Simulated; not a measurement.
# Al2LiPd, a composed functional: a self-consistent calculation at fixed positions

Program: an electronic-structure code (development build), plane waves with its own PAW datasets. The cell is strained, with displaced atoms. It was generated, and needn't be a real material.

## Input

Lengths are in Å, energies in eV and positions fractional. Keys for the starting density, mixing and convergence are left out.

```yaml
crystal:
  lattice:
    - [0.073977, 3.01326, 2.987382]
    - [3.028014, -0.009518, 3.070877]
    - [3.028413, 3.097154, -0.009917]
  atoms:
    - { symbol: Al, position: [0.255281, 0.227841, 0.26099] }
    - { symbol: Al, position: [0.761533, 0.793256, 0.692146] }
    - { symbol: Li, position: [0.016842, 0.050273, 0.940429] }
    - { symbol: Pd, position: [0.541702, 0.498646, 0.465589], spin: 1.0 }
kpoints:
  mp_grid: { grid: [3, 3, 3], shift: [0, 0, 0] }
magnetization:
  spin_polarized: true
scf:
  occupations: { method: fermi_dirac }
hamiltonian:
  pseudopotentials: { kind: paw }
  xc: { exchange: pbe, correlation: pbe, exx: { coeff: 0.408 } }
basis:
  ecutwfc: 420
```

## Result

The hybrid ran on the mesh above. Its free energy and density were then corrected to a 5×5×5 mesh, by adding the change that a PBE run showed between the two meshes.

- Free energy: -8260.3564 eV per cell, -2065.0891 eV per atom (its zero depends on the PAW datasets)
- Valence electrons: 27
- k-points at the start of the run: 14
- Spin: collinear, with every site's spin moment under 0.01 μB

Electrons near each atom are the smooth valence density's integral over a sphere (radii in Å: Al 1.40, Li 1.40, Pd 1.40). The spheres may overlap, only waves up to 11 Å⁻¹ are summed, and the values aren't ionic charges.

| Atom | Electrons |
|---|---|
| Al 1 | 2.25 |
| Al 2 | 2.22 |
| Li 3 | 3.19 |
| Pd 4 | 17.66 |

Long-wave Fourier components of the smooth valence density, as its integral over the cell times exp(-iG·r), in electrons:

| h k l | d, Å | Re | Im |
|---|---|---|---|
| 0 1 0 | 3.531 | -10.8 | -0.80 |
| 0 0 1 | 3.531 | -11.3 | -2.11 |
| 1 1 1 | 3.518 | -11.0 | 0.39 |
| 1 0 0 | 3.404 | -10.3 | 3.13 |
| 1 0 1 | 3.058 | 12.7 | -0.14 |
| 1 1 0 | 3.032 | 12.2 | -3.65 |
| 0 1 1 | 2.990 | 12.3 | 2.65 |
| 0 1 -1 | 2.188 | 9.16 | -2.65 |
| 1 1 2 | 2.165 | 9.38 | 1.93 |
| 1 2 1 | 2.156 | 9.37 | -0.77 |
| 2 1 1 | 2.120 | 8.86 | -2.56 |
| 1 -1 0 | 2.111 | 8.83 | -1.79 |
| 1 0 -1 | 2.103 | 8.12 | -4.27 |
| 1 0 2 | 1.863 | -5.36 | -0.25 |

This state isn't known to be the ground state.
